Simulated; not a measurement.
# Zn2Cr4S8, PBE +U: a self-consistent calculation at fixed positions

Program: an electronic-structure code (development build), plane waves with its own PAW datasets. The cell matches entry 9006521 of the Crystallography Open Database, at 0.995 times its volume per atom.

## Input

Lengths are in Å, energies in eV and positions fractional. Keys for the starting density, mixing and convergence are left out.

```yaml
crystal:
  lattice:
    - [0.0, 4.97820366, 4.97820366]
    - [4.97820366, 0.0, 4.97820366]
    - [4.97820366, 4.97820366, 0.0]
  atoms:
    - { symbol: Zn, position: [0.125, 0.125, 0.125], spin: 0.0 }
    - { symbol: Zn, position: [0.875, 0.875, 0.875], spin: 0.0 }
    - { symbol: Cr, position: [0.5, 0.5, 0.5], spin: 3.0 }
    - { symbol: Cr, position: [0.0, 0.5, 0.5], spin: 3.0 }
    - { symbol: Cr, position: [0.5, 0.5, 0.0], spin: 3.0 }
    - { symbol: Cr, position: [0.5, 0.0, 0.5], spin: 3.0 }
    - { symbol: S, position: [0.25958, 0.25958, 0.25958], spin: 0.0 }
    - { symbol: S, position: [0.27874, 0.74042, 0.74042], spin: 0.0 }
    - { symbol: S, position: [0.25958, 0.25958, 0.72126], spin: 0.0 }
    - { symbol: S, position: [0.74042, 0.27874, 0.74042], spin: 0.0 }
    - { symbol: S, position: [0.72126, 0.25958, 0.25958], spin: 0.0 }
    - { symbol: S, position: [0.74042, 0.74042, 0.74042], spin: 0.0 }
    - { symbol: S, position: [0.25958, 0.72126, 0.25958], spin: 0.0 }
    - { symbol: S, position: [0.74042, 0.74042, 0.27874], spin: 0.0 }
kpoints:
  mp_grid: { grid: [3, 3, 3], shift: [0.0, 0.0, 0.0] }
magnetization:
  spin_polarized: true
scf:
  occupations: { method: fermi_dirac, width: 0.0434 }
  lower_state_search: "off"
hamiltonian:
  pseudopotentials: { kind: paw }
  xc: pbe
  hubbard:
    projectors: all-electron-ortho-atomic
    sites: [{ species: Cr, l: d, u: 4.94, j: 0.85 }]
basis:
  ecutwfc: 420
```

## Result

- Free energy: -27367.7389 eV per cell, -1954.8385 eV per atom (its zero depends on the PAW datasets)
- Energy extrapolated to zero smearing: -27367.7389 eV per cell
- Valence electrons: 128
- k-points at the start of the run: 4
- Spin: collinear
- Total spin moment of the cell: about 12.0 μB

Electrons near each atom are the smooth valence density's integral over a sphere (radii in Å: Zn 1.40, Cr 1.40, S 1.32). The spheres may overlap, only waves up to 11 Å⁻¹ are summed, and the values aren't ionic charges. The spin moments are the program's own, from other spheres that don't overlap.

| Atom | Electrons | Spin moment, μB |
|---|---|---|
| Zn 1 | 11.50 | 0.01 |
| Zn 2 | 11.50 | 0.01 |
| Cr 3 | 13.45 | 2.75 |
| Cr 4 | 13.45 | 2.75 |
| Cr 5 | 13.45 | 2.75 |
| Cr 6 | 13.45 | 2.75 |
| S 7 | 5.51 | -0.07 |
| S 8 | 5.51 | -0.07 |
| S 9 | 5.51 | -0.07 |
| S 10 | 5.51 | -0.07 |
| S 11 | 5.51 | -0.07 |
| S 12 | 5.51 | -0.07 |
| S 13 | 5.51 | -0.07 |
| S 14 | 5.51 | -0.07 |

Long-wave Fourier components of the smooth valence density, as its integral over the cell times exp(-iG·r), in electrons:

| h k l | d, Å | Re | Im |
|---|---|---|---|
| 0 1 0 | 5.748 | -12.9 | 0.00 |
| 1 0 0 | 5.748 | -12.9 | 0.00 |
| 1 1 1 | 5.748 | 12.9 | 0.00 |
| 0 0 1 | 5.748 | -12.9 | 0.00 |
| 1 2 1 | 3.520 | -18.4 | 0.00 |
| 1 -1 0 | 3.520 | 18.4 | 0.00 |
| 2 1 1 | 3.520 | -18.4 | 0.00 |
| 0 1 -1 | 3.520 | 18.4 | 0.00 |
| 1 0 -1 | 3.520 | 18.4 | 0.00 |
| 1 1 2 | 3.520 | -18.4 | 0.00 |
| 0 2 1 | 3.002 | -29.9 | 0.00 |
| 1 2 0 | 3.002 | -29.9 | 0.00 |
| 1 2 2 | 3.002 | -29.9 | 0.00 |
| 1 -1 1 | 3.002 | 29.9 | 0.00 |

This state isn't known to be the ground state.
